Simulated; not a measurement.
# Te6IBr, PBE: a self-consistent calculation at fixed positions

Program: an electronic-structure code (development build), plane waves with its own PAW datasets. The cell is a known structure type with other elements put in, at an estimated volume. It was generated, and needn't be a real material.

## Input

Lengths are in Å, energies in eV and positions fractional. Keys for the starting density, mixing and convergence are left out.

```yaml
crystal:
  lattice:
    - [6.58758, 0.0, 0.0]
    - [-0.745845, 6.545221, 0.0]
    - [-0.745845, -0.835666, 6.491659]
  atoms:
    - { symbol: Te, position: [0.0778, 0.8089, 0.7042] }
    - { symbol: Te, position: [0.7042, 0.0778, 0.8089] }
    - { symbol: Te, position: [0.8089, 0.7042, 0.0778] }
    - { symbol: Te, position: [0.9222, 0.1911, 0.2958] }
    - { symbol: Te, position: [0.2958, 0.9222, 0.1911] }
    - { symbol: Te, position: [0.1911, 0.2958, 0.9222] }
    - { symbol: I, position: [0.5, 0.5, 0.5] }
    - { symbol: Br, position: [0.0, 0.0, 0.0] }
kpoints:
  mp_grid: { grid: [3, 3, 3], shift: [0.5, 0.5, 0.5] }
magnetization:
  spin_polarized: false
scf:
  occupations: { method: methfessel_paxton, width: 0.0842 }
  lower_state_search: "off"
hamiltonian:
  pseudopotentials: { kind: paw }
  xc: pbe
basis:
  ecutwfc: 420
```

## Result

- Free energy: -52162.6975 eV per cell, -6520.3372 eV per atom (its zero depends on the PAW datasets)
- Energy extrapolated to zero smearing: -52162.6976 eV per cell
- Valence electrons: 120
- k-points at the start of the run: 6
- Spin: not polarised

Electrons near each atom are the smooth valence density's integral over a sphere (radii in Å: Te 1.40, I 1.40, Br 1.40). The spheres may overlap, only waves up to 11 Å⁻¹ are summed, and the values aren't ionic charges.

| Atom | Electrons |
|---|---|
| Te 1 | 14.12 |
| Te 2 | 14.12 |
| Te 3 | 14.12 |
| Te 4 | 14.12 |
| Te 5 | 14.12 |
| Te 6 | 14.12 |
| I 7 | 14.97 |
| Br 8 | 7.59 |

Long-wave Fourier components of the smooth valence density, as its integral over the cell times exp(-iG·r), in electrons:

| h k l | d, Å | Re | Im |
|---|---|---|---|
| 0 0 1 | 6.492 | 17.4 | 0.00 |
| 0 1 0 | 6.492 | 17.4 | 0.00 |
| 1 0 0 | 6.492 | 17.4 | 0.00 |
| 0 1 -1 | 4.915 | 17.9 | 0.00 |
| 1 0 -1 | 4.915 | 17.9 | 0.00 |
| 1 -1 0 | 4.915 | 17.9 | 0.00 |
| 0 1 1 | 4.323 | 16.3 | 0.00 |
| 1 0 1 | 4.323 | 16.3 | 0.00 |
| 1 1 0 | 4.323 | 16.3 | 0.00 |
| 1 -1 -1 | 3.918 | 2.36 | 0.00 |
| 1 1 -1 | 3.918 | 2.36 | 0.00 |
| 1 -1 1 | 3.918 | 2.36 | 0.00 |
| 1 1 1 | 3.345 | -59.0 | 0.00 |
| 0 0 2 | 3.246 | -6.47 | 0.00 |

This state isn't known to be the ground state.
